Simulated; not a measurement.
# Cr2O2S4I2, r2SCAN: a self-consistent calculation at fixed positions

Program: an electronic-structure code (development build), plane waves with its own PAW datasets. The cell is a known structure type with other elements put in, at an estimated volume. It was generated, and needn't be a real material.

## Input

Lengths are in Å, energies in eV and positions fractional. Keys for the starting density, mixing and convergence are left out.

```yaml
crystal:
  lattice:
    - [0.0, 0.0, 3.875905]
    - [0.029085, -8.332615, 0.0]
    - [6.03564, 0.0, 1.937953]
  atoms:
    - { symbol: Cr, position: [0.5, 0.5, 0.0] }
    - { symbol: Cr, position: [0.0, 0.0, 0.0] }
    - { symbol: O, position: [0.834, 0.939, 0.332] }
    - { symbol: O, position: [0.166, 0.061, 0.668] }
    - { symbol: S, position: [0.5444, 0.8014, 0.9112] }
    - { symbol: S, position: [0.4556, 0.1986, 0.0888] }
    - { symbol: I, position: [0.26579, 0.79306, 0.46842] }
    - { symbol: I, position: [0.73421, 0.20694, 0.53158] }
    - { symbol: S, position: [0.8634, 0.5303, 0.2732] }
    - { symbol: S, position: [0.1366, 0.4697, 0.7268] }
kpoints:
  mp_grid: { grid: [5, 2, 3], shift: [0.5, 0.5, 0.5] }
magnetization:
  spin_polarized: false
scf:
  occupations: { method: fermi_dirac, width: 0.025 }
  lower_state_search: "off"
hamiltonian:
  pseudopotentials: { kind: paw }
  xc: r2scan
basis:
  ecutwfc: 500
```

## Result

- Free energy: -26572.8675 eV per cell, -2657.2868 eV per atom (its zero depends on the PAW datasets)
- Energy extrapolated to zero smearing: -26572.8448 eV per cell
- Valence electrons: 98
- k-points at the start of the run: 15
- Spin: not polarised

Electrons near each atom are the smooth valence density's integral over a sphere (radii in Å: Cr 1.40, O 0.95, S 1.32, I 1.40). The spheres may overlap, only waves up to 11 Å⁻¹ are summed, and the values aren't ionic charges.

| Atom | Electrons |
|---|---|
| Cr 1 | 12.93 |
| Cr 2 | 13.05 |
| O 3 | 5.48 |
| O 4 | 5.48 |
| S 5 | 5.15 |
| S 6 | 5.15 |
| I 7 | 14.78 |
| I 8 | 14.78 |
| S 9 | 5.09 |
| S 10 | 5.09 |

Long-wave Fourier components of the smooth valence density, as its integral over the cell times exp(-iG·r), in electrons:

| h k l | d, Å | Re | Im |
|---|---|---|---|
| 0 1 0 | 8.333 | 11.9 | 0.00 |
| 0 0 1 | 6.036 | -2.34 | 0.00 |
| 0 1 1 | 4.896 | -2.54 | 0.00 |
| 0 1 -1 | 4.880 | -14.2 | 0.00 |
| 0 2 0 | 4.166 | 8.82 | 0.00 |
| 1 0 0 | 3.690 | 0.51 | 0.00 |
| 1 0 1 | 3.690 | 0.50 | 0.00 |
| 0 2 1 | 3.434 | 33.7 | 0.00 |
| 0 2 -1 | 3.423 | 26.5 | 0.00 |
| 1 1 1 | 3.376 | 2.31 | 0.00 |
| 1 -1 0 | 3.376 | 2.31 | 0.00 |
| 1 1 0 | 3.373 | 33.3 | 0.00 |
| 1 -1 1 | 3.373 | 33.4 | 0.00 |
| 0 0 2 | 3.018 | 29.7 | 0.00 |

This state isn't known to be the ground state.
